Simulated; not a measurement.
# K4Ag4O4, r2SCAN: a self-consistent calculation at fixed positions

Program: an electronic-structure code (development build), plane waves with its own PAW datasets. The cell is a known structure type with other elements put in, then strained and with its atoms displaced. It was generated, and needn't be a real material.

## Input

Lengths are in Å, energies in eV and positions fractional. Keys for the starting density, mixing and convergence are left out.

```yaml
crystal:
  lattice:
    - [-0.004518, -0.003875, 5.691773]
    - [4.857203, -4.862407, 2.845338]
    - [4.870585, 4.871272, -2.85305]
  atoms:
    - { symbol: K, position: [0.256282, 0.177494, 0.193614] }
    - { symbol: K, position: [0.567352, 0.183243, 0.80863] }
    - { symbol: K, position: [0.253464, 0.804635, 0.806696] }
    - { symbol: K, position: [0.93902, 0.828706, 0.186474] }
    - { symbol: Ag, position: [0.888236, 0.212773, 0.495421] }
    - { symbol: Ag, position: [0.882757, 0.503296, 0.795433] }
    - { symbol: Ag, position: [0.591759, 0.796806, 0.495049] }
    - { symbol: Ag, position: [0.595304, 0.489988, 0.192195] }
    - { symbol: O, position: [0.76098, 0.183283, 0.188302] }
    - { symbol: O, position: [0.049271, 0.181968, 0.809073] }
    - { symbol: O, position: [0.734376, 0.815177, 0.815179] }
    - { symbol: O, position: [0.454009, 0.819205, 0.18466] }
kpoints:
  mp_grid: { grid: [4, 3, 3], shift: [0.0, 0.0, 0.5] }
magnetization:
  spin_polarized: false
scf:
  occupations: { method: cold, width: 0.0298 }
  lower_state_search: "off"
hamiltonian:
  pseudopotentials: { kind: paw }
  xc: r2scan
basis:
  ecutwfc: 500
```

## Result

- Free energy: -38859.2750 eV per cell, -3238.2729 eV per atom (its zero depends on the PAW datasets)
- Energy extrapolated to zero smearing: -38859.2750 eV per cell
- Valence electrons: 136
- k-points at the start of the run: 19
- Spin: not polarised

Electrons near each atom are the smooth valence density's integral over a sphere (radii in Å: K 1.40, Ag 1.40, O 0.95). The spheres may overlap, only waves up to 11 Å⁻¹ are summed, and the values aren't ionic charges.

| Atom | Electrons |
|---|---|
| K 1 | 7.89 |
| K 2 | 7.89 |
| K 3 | 7.88 |
| K 4 | 7.91 |
| Ag 5 | 18.09 |
| Ag 6 | 18.05 |
| Ag 7 | 18.04 |
| Ag 8 | 18.04 |
| O 9 | 5.59 |
| O 10 | 5.54 |
| O 11 | 5.56 |
| O 12 | 5.55 |

Long-wave Fourier components of the smooth valence density, as the integral over the cell of the density times exp(-iG·r), in electrons:

| h k l | d, Å | Re | Im |
|---|---|---|---|
| 0 0 1 | 6.886 | -3.29 | -0.48 |
| 0 1 0 | 6.873 | -3.01 | -0.91 |
| 1 0 -1 | 4.916 | 1.06 | -33.9 |
| 1 1 -1 | 4.916 | -0.76 | 36.3 |
| 1 0 0 | 4.910 | -3.10 | 38.6 |
| 1 1 0 | 4.909 | 3.04 | -37.7 |
| 0 1 -1 | 4.865 | -9.16 | 2.29 |
| 0 1 1 | 4.864 | -12.5 | -1.31 |
| 1 1 -2 | 3.462 | -1.23 | 8.44 |
| 1 0 -2 | 3.462 | 0.15 | -8.37 |
| 1 -1 -1 | 3.456 | 2.22 | -7.48 |
| 1 2 -1 | 3.456 | 1.62 | 5.60 |
| 1 0 1 | 3.455 | -1.52 | 8.17 |
| 1 1 1 | 3.455 | 2.34 | -6.83 |

This state isn't known to be the ground state.
